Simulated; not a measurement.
# F12K2Nb2, PBE: a self-consistent calculation at fixed positions

Program: an electronic-structure code (development build), plane waves with its own PAW datasets. The cell is strained, with displaced atoms. It was generated, and needn't be a real material.

## Input

Lengths are in Å, energies in eV and positions fractional. Keys for the starting density, mixing and convergence are left out.

```yaml
crystal:
  lattice:
    - [5.211812, -0.01864, 0.009629]
    - [-0.01864, 5.288019, 0.017905]
    - [0.018682, 0.034738, 10.118044]
  atoms:
    - { symbol: F, position: [0.279747, 0.125337, 0.111593] }
    - { symbol: F, position: [0.130481, 0.719285, 0.8869] }
    - { symbol: F, position: [0.722698, 0.870432, 0.106537] }
    - { symbol: F, position: [0.872663, 0.279545, 0.894326] }
    - { symbol: F, position: [0.711172, 0.133095, 0.607339] }
    - { symbol: F, position: [0.864859, 0.728058, 0.388527] }
    - { symbol: F, position: [0.283629, 0.879715, 0.609462] }
    - { symbol: F, position: [0.128943, 0.2821, 0.387934] }
    - { symbol: F, position: [0.296961, 0.71554, 0.25128] }
    - { symbol: F, position: [0.713973, 0.707774, 0.749982] }
    - { symbol: F, position: [0.710511, 0.281418, 0.250712] }
    - { symbol: F, position: [0.292162, 0.29214, 0.749069] }
    - { symbol: K, position: [0.494586, 0.510447, 0.000484] }
    - { symbol: K, position: [0.505841, 0.505574, 0.503797] }
    - { symbol: Nb, position: [0.002906, 0.001839, 0.248625] }
    - { symbol: Nb, position: [0.003669, 0.008918, 0.748827] }
kpoints:
  mp_grid: { grid: [4, 4, 2], shift: [0.0, 0.0, 0.0] }
magnetization:
  spin_polarized: false
scf:
  occupations: { method: fermi_dirac }
  lower_state_search: "off"
hamiltonian:
  pseudopotentials: { kind: paw }
  xc: pbe
basis:
  ecutwfc: 420
```

## Result

- Free energy: -21890.3836 eV per cell, -1368.1490 eV per atom (its zero depends on the PAW datasets)
- Energy extrapolated to zero smearing: -21890.3836 eV per cell
- Valence electrons: 128
- k-points at the start of the run: 20
- Spin: not polarised

Electrons near each atom are the smooth valence density's integral over a sphere (radii in Å: F 0.96, K 1.40, Nb 1.40). The spheres may overlap, only waves up to 11 Å⁻¹ are summed, and the values aren't ionic charges.

| Atom | Electrons |
|---|---|
| F 1 | 6.62 |
| F 2 | 6.61 |
| F 3 | 6.61 |
| F 4 | 6.60 |
| F 5 | 6.60 |
| F 6 | 6.62 |
| F 7 | 6.61 |
| F 8 | 6.61 |
| F 9 | 6.61 |
| F 10 | 6.61 |
| F 11 | 6.62 |
| F 12 | 6.62 |
| K 13 | 7.86 |
| K 14 | 7.86 |
| Nb 15 | 10.80 |
| Nb 16 | 10.72 |

Long-wave Fourier components of the smooth valence density, as its integral over the cell times exp(-iG·r), in electrons:

| h k l | d, Å | Re | Im |
|---|---|---|---|
| 0 0 1 | 10.118 | -0.02 | -0.05 |
| 0 1 0 | 5.288 | 12.5 | -0.11 |
| 1 0 0 | 5.212 | 10.8 | -0.14 |
| 0 0 2 | 5.059 | -21.1 | -0.46 |
| 0 1 1 | 4.700 | 0.09 | -0.54 |
| 0 1 -1 | 4.673 | -0.52 | 1.50 |
| 1 0 1 | 4.640 | 1.06 | -0.54 |
| 1 0 -1 | 4.626 | 0.44 | -0.18 |
| 1 -1 0 | 3.725 | 22.9 | 0.72 |
| 1 1 0 | 3.699 | 22.3 | -1.55 |
| 0 1 2 | 3.668 | -19.5 | -19.8 |
| 0 1 -2 | 3.643 | -18.4 | 21.2 |
| 1 0 2 | 3.637 | -19.1 | 22.0 |
| 1 0 -2 | 3.623 | -18.8 | -19.7 |

This state isn't known to be the ground state.
